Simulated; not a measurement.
# TeO4H4, r2SCAN: a self-consistent calculation at fixed positions

Program: an electronic-structure code (development build), plane waves with its own PAW datasets. The system is an isolated atom, molecule or cluster in a periodic box.

## Input

Lengths are in Å, energies in eV and positions fractional. Keys for the starting density, mixing and convergence are left out.

```yaml
crystal:
  lattice:
    - [15.30721, 0.0, 0.0]
    - [0.0, 15.30721, 0.0]
    - [0.0, 0.0, 15.30721]
  atoms:
    - { symbol: Te, position: [0.5, 0.5, 0.5] }
    - { symbol: O, position: [0.573691218, 0.573691218, 0.573691218] }
    - { symbol: H, position: [0.565685521, 0.565685521, 0.636095185] }
    - { symbol: O, position: [0.573691218, 0.426308782, 0.426308782] }
    - { symbol: H, position: [0.612625297, 0.387374703, 0.457784367] }
    - { symbol: O, position: [0.426308782, 0.573691218, 0.426308782] }
    - { symbol: H, position: [0.387374703, 0.612625297, 0.457784367] }
    - { symbol: O, position: [0.426308782, 0.426308782, 0.573691218] }
    - { symbol: H, position: [0.434314479, 0.434314479, 0.636095185] }
kpoints:
  mp_grid: { grid: [1, 1, 1], shift: [0.0, 0.0, 0.0] }
magnetization:
  spin_polarized: false
scf:
  occupations: { method: gaussian, width: 0.0633 }
  lower_state_search: "off"
hamiltonian:
  pseudopotentials: { kind: paw }
  xc: r2scan
basis:
  ecutwfc: 500
```

## Result

- Free energy: -9327.5515 eV per cell, -1036.3946 eV per atom (its zero depends on the PAW datasets)
- Energy extrapolated to zero smearing: -9327.5515 eV per cell
- Valence electrons: 44
- k-points at the start of the run: 1
- Spin: not polarised

Electrons near each atom are the smooth valence density's integral over a sphere (radii in Å: Te 1.40, O 0.95, H 0.66). The spheres may overlap, only waves up to 11 Å⁻¹ are summed, and the values aren't ionic charges.

| Atom | Electrons |
|---|---|
| Te 1 | 14.59 |
| O 2 | 5.87 |
| H 3 | 1.04 |
| O 4 | 5.88 |
| H 5 | 1.03 |
| O 6 | 5.88 |
| H 7 | 1.03 |
| O 8 | 5.87 |
| H 9 | 1.04 |

Long-wave Fourier components of the smooth valence density, as its integral over the cell times exp(-iG·r), in electrons:

| h k l | d, Å | Re | Im |
|---|---|---|---|
| 0 0 1 | 15.307 | -40.0 | 0.68 |
| 0 1 0 | 15.307 | -40.0 | 0.00 |
| 1 0 0 | 15.307 | -40.0 | 0.00 |
| 0 1 1 | 10.824 | 36.5 | -0.67 |
| 0 1 -1 | 10.824 | 36.5 | 0.67 |
| 1 0 1 | 10.824 | 36.5 | -0.67 |
| 1 0 -1 | 10.824 | 36.5 | 0.67 |
| 1 1 0 | 10.824 | 36.9 | 0.00 |
| 1 -1 0 | 10.824 | 36.2 | 0.00 |
| 1 1 1 | 8.838 | -33.8 | -1.90 |
| 1 1 -1 | 8.838 | -33.8 | 1.90 |
| 1 -1 1 | 8.838 | -33.0 | 3.20 |
| 1 -1 -1 | 8.838 | -33.0 | -3.20 |
| 0 0 2 | 7.654 | 29.5 | -0.71 |

This state isn't known to be the ground state.
